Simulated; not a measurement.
# Cs2O4Cu6, r2SCAN: a self-consistent calculation at fixed positions

Program: an electronic-structure code (development build), plane waves with its own PAW datasets. The cell matches entry 1534985 of the Crystallography Open Database, at 1.050 times its volume per atom.

## Input

Lengths are in Å, energies in eV and positions fractional. Keys for the starting density, mixing and convergence are left out.

```yaml
crystal:
  lattice:
    - [5.33592538, 0.0, 5.53106779]
    - [-2.66796269, 4.62104351, 0.0]
    - [5.33592538, 0.0, -5.53106779]
  atoms:
    - { symbol: Cs, position: [0.25, 0.0, 0.75] }
    - { symbol: Cs, position: [0.75, 0.0, 0.25] }
    - { symbol: O, position: [0.26165, 0.6667, 0.07165] }
    - { symbol: O, position: [0.76165, 0.6667, 0.57165] }
    - { symbol: O, position: [0.23835, 0.3333, 0.42835] }
    - { symbol: O, position: [0.73835, 0.3333, 0.92835] }
    - { symbol: Cu, position: [0.25, 0.5, 0.25] }
    - { symbol: Cu, position: [0.75, 0.5, 0.75] }
    - { symbol: Cu, position: [0.25, 0.0, 0.25] }
    - { symbol: Cu, position: [0.75, 0.0, 0.75] }
    - { symbol: Cu, position: [0.0, 0.5, 0.0] }
    - { symbol: Cu, position: [0.5, 0.5, 0.5] }
kpoints:
  mp_grid: { grid: [3, 4, 3], shift: [0.0, 0.5, 0.0] }
magnetization:
  spin_polarized: true
scf:
  occupations: { method: fermi_dirac }
hamiltonian:
  pseudopotentials: { kind: paw }
  xc: r2scan
basis:
  ecutwfc: 500
```

## Result

- Free energy: -53432.7750 eV per cell, -4452.7313 eV per atom (its zero depends on the PAW datasets)
- Energy extrapolated to zero smearing: -53432.7750 eV per cell
- Valence electrons: 156
- k-points at the start of the run: 18
- Spin: collinear, with every site's spin moment under 0.01 μB

Electrons near each atom are the smooth valence density's integral over a sphere (radii in Å: Cs 1.40, O 0.95, Cu 1.40). The spheres may overlap, only waves up to 11 Å⁻¹ are summed, and the values aren't ionic charges.

| Atom | Electrons |
|---|---|
| Cs 1 | 6.70 |
| Cs 2 | 6.70 |
| O 3 | 5.67 |
| O 4 | 5.67 |
| O 5 | 5.67 |
| O 6 | 5.67 |
| Cu 7 | 19.01 |
| Cu 8 | 19.01 |
| Cu 9 | 19.02 |
| Cu 10 | 19.02 |
| Cu 11 | 19.02 |
| Cu 12 | 19.02 |

Long-wave Fourier components of the smooth valence density, as its integral over the cell times exp(-iG·r), in electrons:

| h k l | d, Å | Re | Im |
|---|---|---|---|
| 1 0 -1 | 5.531 | 99.9 | 0.00 |
| 1 0 1 | 4.621 | -33.5 | 0.00 |
| 1 -1 1 | 4.621 | -33.5 | 0.00 |
| 0 1 0 | 4.621 | -33.5 | 0.00 |
| 0 0 2 | 3.546 | -26.7 | 0.00 |
| 0 1 -2 | 3.546 | -58.3 | 0.00 |
| 2 0 0 | 3.546 | -58.3 | 0.00 |
| 2 -1 0 | 3.546 | -26.7 | 0.00 |
| 1 -1 -1 | 3.546 | -58.3 | 0.00 |
| 1 1 -1 | 3.546 | -26.7 | 0.00 |
| 2 0 -2 | 2.765 | 76.5 | 0.00 |
| 2 -1 2 | 2.668 | -6.67 | 0.00 |
| 1 1 1 | 2.668 | -6.67 | 0.00 |
| 1 -2 1 | 2.668 | -6.66 | 0.00 |

This state isn't known to be the ground state.
